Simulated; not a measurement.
# LuS, a composed functional: a self-consistent calculation at fixed positions

Program: an electronic-structure code (development build), plane waves with its own PAW datasets. The cell matches entry 1537812 of the Crystallography Open Database, at 0.997 times its volume per atom.

## Input

Lengths are in Å, energies in eV and positions fractional. Keys for the starting density, mixing and convergence are left out.

```yaml
crystal:
  lattice:
    - [0.0, 2.65731814, 2.65731814]
    - [2.65731814, 0.0, 2.65731814]
    - [2.65731814, 2.65731814, 0.0]
  atoms:
    - { symbol: Lu, position: [0.0, 0.0, 0.0] }
    - { symbol: S, position: [0.5, 0.5, 0.5] }
kpoints:
  mp_grid: { grid: [6, 6, 6], shift: [0.0, 0.0, 0.0] }
magnetization:
  spin_polarized: false
scf:
  occupations: { method: fermi_dirac }
  lower_state_search: "off"
hamiltonian:
  pseudopotentials: { kind: paw }
  xc: { exchange: r2scan, correlation: pbe }
basis:
  ecutwfc: 500
```

## Result

- Free energy: -15651.7382 eV per cell, -7825.8691 eV per atom (its zero depends on the PAW datasets)
- Energy extrapolated to zero smearing: -15651.7314 eV per cell
- Valence electrons: 31
- k-points at the start of the run: 16
- Spin: not polarised

Electrons near each atom are the smooth valence density's integral over a sphere (radii in Å: Lu 1.40, S 1.32). The spheres may overlap, only waves up to 11 Å⁻¹ are summed, and the values aren't ionic charges.

| Atom | Electrons |
|---|---|
| Lu 1 | 23.05 |
| S 2 | 5.68 |

Long-wave Fourier components of the smooth valence density, as its integral over the cell times exp(-iG·r), in electrons:

| h k l | d, Å | Re | Im |
|---|---|---|---|
| 0 0 1 | 3.068 | 14.6 | 0.00 |
| 0 1 0 | 3.068 | 14.6 | 0.00 |
| 1 0 0 | 3.068 | 14.6 | 0.00 |
| 1 1 1 | 3.068 | 14.6 | 0.00 |
| 0 1 1 | 2.657 | 18.0 | 0.00 |
| 1 0 1 | 2.657 | 18.0 | 0.00 |
| 1 1 0 | 2.657 | 18.0 | 0.00 |
| 0 1 -1 | 1.879 | 12.3 | 0.00 |
| 1 0 -1 | 1.879 | 12.3 | 0.00 |
| 1 1 2 | 1.879 | 12.3 | 0.00 |
| 1 2 1 | 1.879 | 12.3 | 0.00 |
| 1 -1 0 | 1.879 | 12.3 | 0.00 |
| 2 1 1 | 1.879 | 12.3 | 0.00 |
| 1 1 -1 | 1.602 | 9.49 | 0.00 |

This state isn't known to be the ground state.
